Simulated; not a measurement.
# CrO3Sr, r2SCAN: a self-consistent calculation at fixed positions

Program: an electronic-structure code (development build), plane waves with its own PAW datasets. The cell is a known structure type with other elements put in, at an estimated volume. It was generated, and needn't be a real material.

## Input

Lengths are in Å, energies in eV and positions fractional. Keys for the starting density, mixing and convergence are left out.

```yaml
crystal:
  lattice:
    - [3.85741942, 0.0, 0.0]
    - [0.0, 3.85741942, 0.0]
    - [0.0, 0.0, 3.85741942]
  atoms:
    - { symbol: Cr, position: [0.0, 0.0, 0.0], spin: 2.0 }
    - { symbol: O, position: [0.5, 0.0, 0.0] }
    - { symbol: O, position: [0.0, 0.5, 0.0] }
    - { symbol: O, position: [0.0, 0.0, 0.5] }
    - { symbol: Sr, position: [0.5, 0.5, 0.5] }
kpoints:
  mp_grid: { grid: [5, 5, 5], shift: [0.5, 0.5, 0.5] }
magnetization:
  spin_polarized: true
scf:
  occupations: { method: fermi_dirac }
hamiltonian:
  pseudopotentials: { kind: paw }
  xc: r2scan
basis:
  ecutwfc: 500
```

## Result

- Free energy: -8649.1282 eV per cell, -1729.8256 eV per atom (its zero depends on the PAW datasets)
- Energy extrapolated to zero smearing: -8649.0817 eV per cell
- Valence electrons: 42
- k-points at the start of the run: 10
- Spin: collinear
- Total spin moment of the cell: about 2.0 μB

Electrons near each atom are the smooth valence density's integral over a sphere (radii in Å: Cr 1.40, O 0.95, Sr 1.40). The spheres may overlap, only waves up to 11 Å⁻¹ are summed, and the values aren't ionic charges. The spin moments are the program's own, from other spheres that don't overlap.

| Atom | Electrons | Spin moment, μB |
|---|---|---|
| Cr 1 | 14.45 | 1.73 |
| O 2 | 5.74 | -0.02 |
| O 3 | 5.74 | -0.02 |
| O 4 | 5.74 | -0.02 |
| Sr 5 | 8.05 | 0.00 |

Long-wave Fourier components of the smooth valence density, as its integral over the cell times exp(-iG·r), in electrons:

| h k l | d, Å | Re | Im |
|---|---|---|---|
| 0 0 1 | 3.857 | 9.65 | 0.00 |
| 0 1 0 | 3.857 | 9.65 | 0.00 |
| 1 0 0 | 3.857 | 9.65 | 0.00 |
| 0 1 1 | 2.728 | 8.45 | 0.00 |
| 0 1 -1 | 2.728 | 8.45 | 0.00 |
| 1 0 1 | 2.728 | 8.45 | 0.00 |
| 1 0 -1 | 2.728 | 8.45 | 0.00 |
| 1 1 0 | 2.728 | 8.45 | 0.00 |
| 1 -1 0 | 2.728 | 8.45 | 0.00 |
| 1 1 1 | 2.227 | -6.11 | 0.00 |
| 1 1 -1 | 2.227 | -6.11 | 0.00 |
| 1 -1 1 | 2.227 | -6.11 | 0.00 |
| 1 -1 -1 | 2.227 | -6.11 | 0.00 |
| 0 0 2 | 1.929 | 17.0 | 0.00 |

This state isn't known to be the ground state.
